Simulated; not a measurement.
# Mn3Os3Br3, r2SCAN: a self-consistent calculation at fixed positions

Program: an electronic-structure code (development build), plane waves with its own PAW datasets. The cell is a known structure type with other elements put in, then strained and with its atoms displaced. It was generated, and needn't be a real material.

## Input

Lengths are in Å, energies in eV and positions fractional. Keys for the starting density, mixing and convergence are left out.

```yaml
crystal:
  lattice:
    - [6.883481, -0.097757, 0.170583]
    - [-3.526401, 6.324097, -0.252503]
    - [0.094619, -0.107097, 3.95448]
  atoms:
    - { symbol: Mn, position: [0.552365, 0.99576, 0.514465] }
    - { symbol: Mn, position: [0.436541, 0.392209, 0.537281] }
    - { symbol: Mn, position: [0.027261, 0.597595, 0.543537] }
    - { symbol: Os, position: [0.280596, 0.005802, 0.99343] }
    - { symbol: Os, position: [0.732407, 0.805468, 0.976226] }
    - { symbol: Os, position: [0.975857, 0.255191, 0.934303] }
    - { symbol: Br, position: [0.029769, 0.006914, 0.473832] }
    - { symbol: Br, position: [0.287493, 0.64965, 0.930279] }
    - { symbol: Br, position: [0.612027, 0.282584, 0.988993] }
kpoints:
  mp_grid: { grid: [3, 3, 5], shift: [0.5, 0.5, 0.5] }
magnetization:
  spin_polarized: false
scf:
  occupations: { method: cold, width: 0.0186 }
  lower_state_search: "off"
hamiltonian:
  pseudopotentials: { kind: paw }
  xc: r2scan
basis:
  ecutwfc: 500
```

## Result

- Free energy: -54262.2266 eV per cell, -6029.1363 eV per atom (its zero depends on the PAW datasets)
- Energy extrapolated to zero smearing: -54262.2268 eV per cell
- Valence electrons: 114
- k-points at the start of the run: 23
- Spin: not polarised

Electrons near each atom are the smooth valence density's integral over a sphere (radii in Å: Mn 1.40, Os 1.40, Br 1.40). The spheres may overlap, only waves up to 11 Å⁻¹ are summed, and the values aren't ionic charges.

| Atom | Electrons |
|---|---|
| Mn 1 | 14.16 |
| Mn 2 | 14.01 |
| Mn 3 | 14.17 |
| Os 4 | 15.08 |
| Os 5 | 14.50 |
| Os 6 | 14.60 |
| Br 7 | 6.31 |
| Br 8 | 6.35 |
| Br 9 | 6.63 |

Long-wave Fourier components of the smooth valence density, as its integral over the cell times exp(-iG·r), in electrons:

| h k l | d, Å | Re | Im |
|---|---|---|---|
| 0 1 0 | 6.267 | 11.2 | -2.87 |
| 1 -1 0 | 6.095 | -4.99 | -0.12 |
| 1 0 0 | 5.964 | -2.58 | -3.68 |
| 0 0 1 | 3.947 | 1.78 | 15.3 |
| 1 -2 0 | 3.612 | -4.86 | 2.10 |
| 1 1 0 | 3.530 | -15.5 | 5.78 |
| 2 -1 0 | 3.438 | -22.6 | 12.4 |
| 0 1 -1 | 3.422 | 12.1 | 3.57 |
| 1 -1 1 | 3.420 | 4.99 | 4.84 |
| 1 0 1 | 3.316 | 10.1 | 6.06 |
| 1 0 -1 | 3.267 | 8.89 | 1.26 |
| 0 1 1 | 3.263 | 15.0 | -4.64 |
| 1 -1 -1 | 3.215 | 11.9 | 8.93 |
| 0 2 0 | 3.133 | 8.66 | 5.06 |

This state isn't known to be the ground state.
